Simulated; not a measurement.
# O10La3Re2, r2SCAN: a self-consistent calculation at fixed positions

Program: an electronic-structure code (development build), plane waves with its own PAW datasets. The cell is strained, with displaced atoms. It was generated, and needn't be a real material.

## Input

Lengths are in Å, energies in eV and positions fractional. Keys for the starting density, mixing and convergence are left out.

```yaml
crystal:
  lattice:
    - [3.860825, 4.208382, 0.119043]
    - [3.805235, -4.152544, 0.111114]
    - [2.778314, 0.015124, -6.122346]
  atoms:
    - { symbol: O, position: [0.67544, 0.668697, 0.531825] }
    - { symbol: O, position: [0.331172, 0.338283, 0.473279] }
    - { symbol: O, position: [0.908299, 0.895188, 0.725257] }
    - { symbol: O, position: [0.095581, 0.114224, 0.281702] }
    - { symbol: La, position: [0.261613, 0.744935, 0.496257] }
    - { symbol: La, position: [0.751186, 0.258234, 0.487394] }
    - { symbol: O, position: [0.407834, 0.871534, 0.791951] }
    - { symbol: O, position: [0.120904, 0.602132, 0.218845] }
    - { symbol: O, position: [0.585398, 0.112866, 0.214749] }
    - { symbol: O, position: [0.859262, 0.413839, 0.783942] }
    - { symbol: La, position: [0.002399, 0.001305, 0.00216] }
    - { symbol: Re, position: [0.63515, 0.625785, 0.844632] }
    - { symbol: Re, position: [0.369334, 0.35765, 0.16874] }
    - { symbol: O, position: [0.642858, 0.650169, 0.093134] }
    - { symbol: O, position: [0.35685, 0.359961, 0.902515] }
kpoints:
  mp_grid: { grid: [4, 4, 3], shift: [0.5, 0.5, 0.5] }
magnetization:
  spin_polarized: false
scf:
  occupations: { method: fermi_dirac }
  lower_state_search: "off"
hamiltonian:
  pseudopotentials: { kind: paw }
  xc: r2scan
basis:
  ecutwfc: 500
```

## Result

- Free energy: -46255.4773 eV per cell, -3083.6985 eV per atom (its zero depends on the PAW datasets)
- Energy extrapolated to zero smearing: -46255.4126 eV per cell
- Valence electrons: 123
- k-points at the start of the run: 24
- Spin: not polarised

Electrons near each atom are the smooth valence density's integral over a sphere (radii in Å: O 0.95, La 1.40, Re 1.40). The spheres may overlap, only waves up to 11 Å⁻¹ are summed, and the values aren't ionic charges.

| Atom | Electrons |
|---|---|
| O 1 | 5.75 |
| O 2 | 5.76 |
| O 3 | 5.83 |
| O 4 | 5.89 |
| La 5 | 8.15 |
| La 6 | 8.14 |
| O 7 | 5.68 |
| O 8 | 5.68 |
| O 9 | 5.72 |
| O 10 | 5.76 |
| La 11 | 8.20 |
| Re 12 | 15.28 |
| Re 13 | 14.99 |
| O 14 | 5.96 |
| O 15 | 5.90 |

Long-wave Fourier components of the smooth valence density, as the integral over the cell of the density times exp(-iG·r), in electrons:

| h k l | d, Å | Re | Im |
|---|---|---|---|
| 0 0 1 | 6.203 | 5.97 | -1.22 |
| 1 0 0 | 5.437 | -13.7 | 0.35 |
| 0 1 0 | 5.366 | -13.9 | 0.16 |
| 1 0 1 | 4.862 | -22.4 | 0.76 |
| 0 1 1 | 4.817 | -21.5 | -0.41 |
| 1 -1 0 | 4.180 | 25.8 | -1.40 |
| 1 1 1 | 3.760 | 17.7 | 0.62 |
| 1 0 -1 | 3.596 | 12.6 | 0.55 |
| 0 1 -1 | 3.572 | 14.5 | 1.57 |
| 1 1 0 | 3.538 | 4.84 | -0.68 |
| 1 -1 -1 | 3.469 | 15.5 | -1.66 |
| 1 -1 1 | 3.464 | 18.0 | -0.18 |
| 1 0 2 | 3.120 | -3.90 | 0.36 |
| 0 1 2 | 3.109 | -3.24 | -0.21 |

This state isn't known to be the ground state.
